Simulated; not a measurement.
# K4OBr2, a composed functional: a self-consistent calculation at fixed positions

Program: an electronic-structure code (development build), plane waves with its own PAW datasets. The cell matches entry 9007797 of the Crystallography Open Database, at 1.027 times its volume per atom.

## Input

Lengths are in Å, energies in eV and positions fractional. Keys for the starting density, mixing and convergence are left out.

```yaml
crystal:
  lattice:
    - [-2.59554249, 2.59554249, 8.33751811]
    - [2.59554249, -2.59554249, 8.33751811]
    - [2.59554249, 2.59554249, -8.33751811]
  atoms:
    - { symbol: K, position: [0.5, 0.0, 0.5] }
    - { symbol: K, position: [0.0, 0.5, 0.5] }
    - { symbol: K, position: [0.1553, 0.1553, 0.0] }
    - { symbol: K, position: [0.8447, 0.8447, 0.0] }
    - { symbol: O, position: [0.0, 0.0, 0.0] }
    - { symbol: Br, position: [0.3539, 0.3539, 0.0] }
    - { symbol: Br, position: [0.6461, 0.6461, 0.0] }
kpoints:
  mp_grid: { grid: [4, 4, 5], shift: [0.0, 0.0, 0.5] }
magnetization:
  spin_polarized: false
scf:
  occupations: { method: cold, width: 0.0136 }
  lower_state_search: "off"
hamiltonian:
  pseudopotentials: { kind: paw }
  xc: { exchange: r2scan, correlation: pbe }
basis:
  ecutwfc: 500
```

## Result

- Free energy: -12332.7288 eV per cell, -1761.8184 eV per atom (its zero depends on the PAW datasets)
- Energy extrapolated to zero smearing: -12332.7288 eV per cell
- Valence electrons: 56
- k-points at the start of the run: 27
- Spin: not polarised

Electrons near each atom are the smooth valence density's integral over a sphere (radii in Å: K 1.40, O 0.95, Br 1.40). The spheres may overlap, only waves up to 11 Å⁻¹ are summed, and the values aren't ionic charges.

| Atom | Electrons |
|---|---|
| K 1 | 7.89 |
| K 2 | 7.89 |
| K 3 | 7.84 |
| K 4 | 7.84 |
| O 5 | 5.62 |
| Br 6 | 6.12 |
| Br 7 | 6.12 |

Long-wave Fourier components of the smooth valence density, as its integral over the cell times exp(-iG·r), in electrons:

| h k l | d, Å | Re | Im |
|---|---|---|---|
| 1 1 -1 | 8.338 | 13.1 | 0.00 |
| 0 1 0 | 4.957 | 7.33 | 0.00 |
| 0 1 -1 | 4.957 | 7.33 | 0.00 |
| 1 0 0 | 4.957 | 7.33 | 0.00 |
| 1 0 -1 | 4.957 | 7.33 | 0.00 |
| 2 2 -2 | 4.169 | 1.40 | 0.00 |
| 1 2 -2 | 3.794 | 1.39 | 0.00 |
| 1 2 -1 | 3.794 | 1.39 | 0.00 |
| 2 1 -2 | 3.794 | 1.39 | 0.00 |
| 2 1 -1 | 3.794 | 1.39 | 0.00 |
| 0 0 1 | 3.671 | 13.4 | 0.00 |
| 1 -1 0 | 3.671 | 13.4 | 0.00 |
| 0 2 -1 | 3.360 | -12.1 | 0.00 |
| 1 1 0 | 3.360 | -12.1 | 0.00 |

This state isn't known to be the ground state.
